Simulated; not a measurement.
# O4TbBi2Tl, r2SCAN: a self-consistent calculation at fixed positions

Program: an electronic-structure code (development build), plane waves with its own PAW datasets. The cell is a known structure type with other elements put in, at an estimated volume. It was generated, and needn't be a real material.

## Input

Lengths are in Å, energies in eV and positions fractional. Keys for the starting density, mixing and convergence are left out.

```yaml
crystal:
  lattice:
    - [3.749012, 0.0, 0.0]
    - [0.0, 3.749012, 0.0]
    - [0.0, 0.0, 9.170872]
  atoms:
    - { symbol: O, position: [0.5, 0.0, 0.855] }
    - { symbol: O, position: [0.0, 0.5, 0.855] }
    - { symbol: O, position: [0.5, 0.0, 0.145] }
    - { symbol: O, position: [0.0, 0.5, 0.145] }
    - { symbol: Tb, position: [0.0, 0.0, 0.0] }
    - { symbol: Bi, position: [0.5, 0.5, 0.7403] }
    - { symbol: Bi, position: [0.5, 0.5, 0.2597] }
    - { symbol: Tl, position: [0.0, 0.0, 0.5] }
kpoints:
  mp_grid: { grid: [5, 5, 2], shift: [0.0, 0.0, 0.5] }
magnetization:
  spin_polarized: false
scf:
  occupations: { method: fermi_dirac, width: 0.1156 }
  lower_state_search: standard
hamiltonian:
  pseudopotentials: { kind: paw }
  xc: r2scan
basis:
  ecutwfc: 500
```

## Result

- Free energy: -48508.5939 eV per cell, -6063.5742 eV per atom (its zero depends on the PAW datasets)
- Energy extrapolated to zero smearing: -48508.5133 eV per cell
- Valence electrons: 86
- k-points at the start of the run: 25 (the crystal's symmetry wasn't imposed)
- Spin: not polarised

Electrons near each atom are the smooth valence density's integral over a sphere (radii in Å: O 0.95, Tb 1.40, Bi 1.40, Tl 1.40). The spheres may overlap, only waves up to 11 Å⁻¹ are summed, and the values aren't ionic charges.

| Atom | Electrons |
|---|---|
| O 1 | 5.82 |
| O 2 | 5.82 |
| O 3 | 5.82 |
| O 4 | 5.82 |
| Tb 5 | 17.07 |
| Bi 6 | 12.95 |
| Bi 7 | 12.95 |
| Tl 8 | 11.31 |

Long-wave Fourier components of the smooth valence density, as its integral over the cell times exp(-iG·r), in electrons:

| h k l | d, Å | Re | Im |
|---|---|---|---|
| 0 0 1 | 9.171 | 18.4 | 0.00 |
| 0 0 2 | 4.585 | -2.44 | 0.00 |
| 0 1 0 | 3.749 | 2.86 | 0.00 |
| 1 0 0 | 3.749 | 2.86 | 0.00 |
| 0 1 1 | 3.470 | 6.18 | 0.00 |
| 0 1 -1 | 3.470 | 6.18 | 0.00 |
| 1 0 1 | 3.470 | 6.17 | 0.00 |
| 1 0 -1 | 3.470 | 6.19 | 0.00 |
| 0 0 3 | 3.057 | -9.08 | 0.00 |
| 0 1 2 | 2.902 | 33.1 | 0.00 |
| 0 1 -2 | 2.902 | 33.1 | 0.00 |
| 1 0 2 | 2.902 | 33.1 | 0.00 |
| 1 0 -2 | 2.902 | 33.1 | 0.00 |
| 1 1 0 | 2.651 | 13.3 | 0.00 |

This state isn't known to be the ground state.
